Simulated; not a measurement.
# Co4C2PbTeAg5S2, r2SCAN: a self-consistent calculation at fixed positions

Program: an electronic-structure code (development build), plane waves with its own PAW datasets. The cell is a stack of two films. It was generated, and needn't be a real material.

## Input

Lengths are in Å, energies in eV and positions fractional. Keys for the starting density, mixing and convergence are left out.

```yaml
crystal:
  lattice:
    - [4.402037, 0.003662, -0.000256]
    - [-0.003694, -4.43923, 0.001932]
    - [-0.000849, -0.006339, 14.559851]
  atoms:
    - { symbol: Co, position: [0.833961, 0.029045, 0.157982] }
    - { symbol: Co, position: [0.389635, 0.904807, 0.042371] }
    - { symbol: Co, position: [0.352236, 0.285408, 0.164996] }
    - { symbol: Co, position: [0.802471, 0.52145, 0.047583] }
    - { symbol: C, position: [0.638379, 0.705851, 0.146142] }
    - { symbol: C, position: [0.113469, 0.199007, 0.067479] }
    - { symbol: Pb, position: [0.759568, 0.100394, 0.700479] }
    - { symbol: Te, position: [0.749124, 0.020258, 0.315823] }
    - { symbol: Ag, position: [0.24008, 0.621385, 0.331762] }
    - { symbol: Ag, position: [0.789662, 0.546012, 0.467788] }
    - { symbol: Ag, position: [0.285452, 0.053889, 0.467914] }
    - { symbol: Ag, position: [0.758646, 0.593297, 0.908422] }
    - { symbol: Ag, position: [0.281429, 0.0744, 0.907408] }
    - { symbol: S, position: [0.252969, 0.571362, 0.562661] }
    - { symbol: S, position: [0.292172, 0.58553, 0.807279] }
kpoints:
  mp_grid: { grid: [4, 4, 2], shift: [0.5, 0.0, 0.0] }
magnetization:
  spin_polarized: false
scf:
  occupations: { method: fermi_dirac, width: 0.0869 }
  lower_state_search: "off"
hamiltonian:
  pseudopotentials: { kind: paw }
  xc: r2scan
basis:
  ecutwfc: 500
```

## Result

- Free energy: -79766.0401 eV per cell, -5317.7360 eV per atom (its zero depends on the PAW datasets)
- Energy extrapolated to zero smearing: -79765.8970 eV per cell
- Valence electrons: 213
- k-points at the start of the run: 16
- Spin: not polarised

Electrons near each atom are the smooth valence density's integral over a sphere (radii in Å: Co 1.39, C 1.06, Pb 1.40, Te 1.40, Ag 1.40, S 1.32). The spheres may overlap, only waves up to 11 Å⁻¹ are summed, and the values aren't ionic charges.

| Atom | Electrons |
|---|---|
| Co 1 | 17.63 |
| Co 2 | 17.29 |
| Co 3 | 16.84 |
| Co 4 | 17.50 |
| C 5 | 3.98 |
| C 6 | 3.94 |
| Pb 7 | 11.69 |
| Te 8 | 14.19 |
| Ag 9 | 18.01 |
| Ag 10 | 18.03 |
| Ag 11 | 18.01 |
| Ag 12 | 18.33 |
| Ag 13 | 18.20 |
| S 14 | 5.25 |
| S 15 | 5.21 |

Long-wave Fourier components of the smooth valence density, as its integral over the cell times exp(-iG·r), in electrons:

| h k l | d, Å | Re | Im |
|---|---|---|---|
| 0 0 1 | 14.560 | 27.6 | -39.6 |
| 0 0 2 | 7.280 | 31.9 | 12.0 |
| 0 0 3 | 4.853 | -12.6 | -16.0 |
| 0 1 0 | 4.439 | 11.2 | 1.47 |
| 1 0 0 | 4.402 | -9.02 | 4.33 |
| 0 1 1 | 4.247 | 5.02 | -7.01 |
| 0 1 -1 | 4.245 | 6.50 | 4.13 |
| 1 0 -1 | 4.214 | -5.58 | 6.17 |
| 1 0 1 | 4.213 | -12.2 | 8.12 |
| 0 1 2 | 3.792 | -33.0 | 1.30 |
| 0 1 -2 | 3.789 | 7.74 | 25.0 |
| 1 0 -2 | 3.767 | -16.9 | -7.21 |
| 1 0 2 | 3.767 | 10.7 | -3.10 |
| 0 0 4 | 3.640 | -11.6 | 15.1 |

This state isn't known to be the ground state.
